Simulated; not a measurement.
# Rb4Al2Cd2, a composed functional: a self-consistent calculation at fixed positions

Program: an electronic-structure code (development build), plane waves with its own PAW datasets. The cell is a known structure type with other elements put in, at an estimated volume. It was generated, and needn't be a real material.

## Input

Lengths are in Å, energies in eV and positions fractional. Keys for the starting density, mixing and convergence are left out.

```yaml
crystal:
  lattice:
    - [-6.489076, 0.0, 0.0]
    - [0.0, -4.321696, 5.503857]
    - [0.0, 4.321696, 5.503857]
  atoms:
    - { symbol: Rb, position: [0.75, 0.3213, 0.0147] }
    - { symbol: Rb, position: [0.25, 0.0147, 0.3213] }
    - { symbol: Rb, position: [0.75, 0.9547, 0.6869] }
    - { symbol: Rb, position: [0.25, 0.6869, 0.9547] }
    - { symbol: Al, position: [0.75, 0.7719, 0.2281] }
    - { symbol: Al, position: [0.25, 0.2281, 0.7719] }
    - { symbol: Cd, position: [0.0, 0.4907, 0.4907] }
    - { symbol: Cd, position: [0.5, 0.4907, 0.4907] }
kpoints:
  mp_grid: { grid: [3, 3, 3], shift: [0.0, 0.5, 0.5] }
magnetization:
  spin_polarized: false
scf:
  occupations: { method: fermi_dirac }
  lower_state_search: "off"
hamiltonian:
  pseudopotentials: { kind: paw }
  xc: { exchange: r2scan, correlation: pbesol }
basis:
  ecutwfc: 500
```

## Result

- Free energy: -30776.2921 eV per cell, -3847.0365 eV per atom (its zero depends on the PAW datasets)
- Energy extrapolated to zero smearing: -30776.1820 eV per cell
- Valence electrons: 82
- k-points at the start of the run: 8
- Spin: not polarised

Electrons near each atom are the smooth valence density's integral over a sphere (radii in Å: Rb 1.40, Al 1.40, Cd 1.40). The spheres may overlap, only waves up to 11 Å⁻¹ are summed, and the values aren't ionic charges.

| Atom | Electrons |
|---|---|
| Rb 1 | 7.48 |
| Rb 2 | 7.48 |
| Rb 3 | 7.48 |
| Rb 4 | 7.48 |
| Al 5 | 1.80 |
| Al 6 | 1.80 |
| Cd 7 | 18.69 |
| Cd 8 | 18.69 |

Long-wave Fourier components of the smooth valence density, as its integral over the cell times exp(-iG·r), in electrons:

| h k l | d, Å | Re | Im |
|---|---|---|---|
| 0 0 1 | 6.798 | -27.6 | -0.61 |
| 0 1 0 | 6.798 | -27.6 | -0.61 |
| 0 1 1 | 5.504 | 23.5 | 3.00 |
| 1 0 1 | 4.694 | -5.77 | 0.52 |
| 1 0 -1 | 4.694 | 5.77 | 0.52 |
| 1 1 0 | 4.694 | 5.77 | -0.52 |
| 1 -1 0 | 4.694 | -5.77 | -0.52 |
| 0 1 -1 | 4.322 | 24.3 | 0.00 |
| 1 1 -1 | 3.597 | 19.2 | 0.00 |
| 1 -1 1 | 3.597 | -19.2 | 0.00 |
| 0 0 2 | 3.399 | 29.8 | 5.40 |
| 0 2 0 | 3.399 | 29.8 | 5.40 |
| 0 1 2 | 3.377 | -39.8 | -6.37 |
| 0 2 1 | 3.377 | -39.8 | -6.37 |

This state isn't known to be the ground state.
